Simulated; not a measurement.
# MnCl2, r2SCAN0: a self-consistent calculation at fixed positions

Program: an electronic-structure code (development build), plane waves with its own PAW datasets. The cell is a known structure type with other elements put in, then strained and with its atoms displaced. It was generated, and needn't be a real material.

## Input

Lengths are in Å, energies in eV and positions fractional. Keys for the starting density, mixing and convergence are left out.

```yaml
crystal:
  lattice:
    - [3.599255, 0.005556, 0.043249]
    - [-1.794816, 3.091755, -0.033828]
    - [0.066958, -2.08588, 5.84387]
  atoms:
    - { symbol: Mn, position: [0.122815, 0.09987, 0.978657], spin: 4.5 }
    - { symbol: Cl, position: [0.560238, 0.194286, 0.736815] }
    - { symbol: Cl, position: [0.499644, 0.998858, 0.2812] }
kpoints:
  mp_grid: { grid: [4, 4, 2], shift: [0, 0, 0] }
magnetization:
  spin_polarized: true
scf:
  occupations: { method: fermi_dirac, width: 0.1084 }
hamiltonian:
  pseudopotentials: { kind: paw }
  xc: r2scan0
basis:
  ecutwfc: 500
```

## Result

The hybrid ran on the mesh above. Its free energy and density were then corrected to a 6×6×3 mesh, by adding the change that an r2SCAN run showed between the two meshes.

- Free energy: -6073.6057 eV per cell, -2024.5352 eV per atom (its zero depends on the PAW datasets)
- Valence electrons: 29
- k-points at the start of the run: 20
- Spin: collinear
- Total spin moment of the cell: about 5.0 μB

Electrons near each atom are the smooth valence density's integral over a sphere (radii in Å: Mn 1.40, Cl 1.28). The spheres may overlap, only waves up to 11 Å⁻¹ are summed, and the values aren't ionic charges. The spin moments are the program's own, from other spheres that don't overlap.

| Atom | Electrons | Spin moment, μB |
|---|---|---|
| Mn 1 | 13.97 | 4.20 |
| Cl 2 | 6.39 | 0.08 |
| Cl 3 | 6.25 | 0.08 |

Long-wave Fourier components of the smooth valence density, as the integral over the cell of the density times exp(-iG·r), in electrons:

| h k l | d, Å | Re | Im |
|---|---|---|---|
| 0 0 1 | 5.834 | 11.4 | 1.77 |
| 1 0 0 | 3.076 | 0.39 | -5.98 |
| 0 1 -1 | 3.051 | 3.34 | -4.64 |
| 1 -1 0 | 3.046 | 4.30 | -4.21 |
| 1 -1 1 | 2.951 | 13.6 | 1.16 |
| 1 0 -1 | 2.919 | 8.27 | -8.23 |
| 0 0 2 | 2.917 | 3.22 | 3.48 |
| 0 1 0 | 2.910 | 12.7 | -9.07 |
| 1 0 1 | 2.558 | 7.10 | -5.51 |
| 0 1 -2 | 2.536 | 2.75 | -5.63 |
| 1 -1 -1 | 2.504 | 7.42 | -3.29 |
| 1 -1 2 | 2.353 | 12.1 | 2.18 |
| 0 1 1 | 2.309 | 9.33 | -5.36 |
| 1 0 -2 | 2.308 | 8.20 | -7.74 |

This state isn't known to be the ground state. The atoms' spin moments are those before the correction to the finer mesh.
